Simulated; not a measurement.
# CrKP2S7, r2SCAN: a self-consistent calculation at fixed positions

Program: an electronic-structure code (development build), plane waves with its own PAW datasets. The cell is strained, with displaced atoms. It was generated, and needn't be a real material.

## Input

Lengths are in Å, energies in eV and positions fractional. Keys for the starting density, mixing and convergence are left out.

```yaml
crystal:
  lattice:
    - [4.256886, 4.690111, -0.03862]
    - [4.184335, -4.625661, -0.010965]
    - [0.904259, 0.024643, -6.049002]
  atoms:
    - { symbol: Cr, position: [0.512315, 0.529338, 0.000402] }
    - { symbol: K, position: [0.091928, 0.896372, 0.535452] }
    - { symbol: P, position: [0.063015, 0.377325, 0.945899] }
    - { symbol: P, position: [0.624101, 0.948685, 0.086244] }
    - { symbol: S, position: [0.819945, 0.485337, 0.767287] }
    - { symbol: S, position: [0.555501, 0.179767, 0.22883] }
    - { symbol: S, position: [0.530918, 0.837892, 0.800542] }
    - { symbol: S, position: [0.14241, 0.475269, 0.184294] }
    - { symbol: S, position: [0.283879, 0.351284, 0.748503] }
    - { symbol: S, position: [0.637885, 0.680447, 0.270564] }
    - { symbol: S, position: [0.956527, 0.007583, 0.019071] }
kpoints:
  mp_grid: { grid: [3, 3, 3], shift: [0.0, 0.0, 0.5] }
magnetization:
  spin_polarized: false
scf:
  occupations: { method: fermi_dirac, width: 0.1232 }
  lower_state_search: "off"
hamiltonian:
  pseudopotentials: { kind: paw }
  xc: r2scan
basis:
  ecutwfc: 500
```

## Result

- Free energy: -12786.4658 eV per cell, -1162.4060 eV per atom (its zero depends on the PAW datasets)
- Energy extrapolated to zero smearing: -12786.3018 eV per cell
- Valence electrons: 75
- k-points at the start of the run: 14
- Spin: not polarised

Electrons near each atom are the smooth valence density's integral over a sphere (radii in Å: Cr 1.40, K 1.40, P 1.39, S 1.32). The spheres may overlap, only waves up to 11 Å⁻¹ are summed, and the values aren't ionic charges.

| Atom | Electrons |
|---|---|
| Cr 1 | 13.83 |
| K 2 | 7.82 |
| P 3 | 6.42 |
| P 4 | 6.18 |
| S 5 | 5.46 |
| S 6 | 5.75 |
| S 7 | 5.56 |
| S 8 | 5.87 |
| S 9 | 5.84 |
| S 10 | 5.71 |
| S 11 | 5.51 |

Long-wave Fourier components of the smooth valence density, as the integral over the cell of the density times exp(-iG·r), in electrons:

| h k l | d, Å | Re | Im |
|---|---|---|---|
| 1 0 0 | 6.258 | -9.11 | 1.63 |
| 0 1 0 | 6.170 | -10.6 | 4.14 |
| 0 0 1 | 6.043 | 20.9 | 0.65 |
| 1 -1 0 | 4.657 | 14.3 | 5.77 |
| 1 0 1 | 4.632 | -8.66 | 9.57 |
| 0 1 1 | 4.576 | -12.8 | -5.69 |
| 1 1 0 | 4.170 | 4.20 | -1.90 |
| 1 0 -1 | 4.110 | -15.3 | 1.36 |
| 0 1 -1 | 4.098 | -12.4 | -0.88 |
| 1 1 1 | 3.709 | 8.48 | -2.01 |
| 1 -1 1 | 3.700 | 9.50 | 14.2 |
| 1 -1 -1 | 3.679 | 6.59 | 11.7 |
| 1 1 -1 | 3.210 | -2.70 | -1.47 |
| 2 0 0 | 3.129 | 14.6 | -13.0 |

This state isn't known to be the ground state. Spin polarisation was switched off, and a magnetic state may lie much lower.
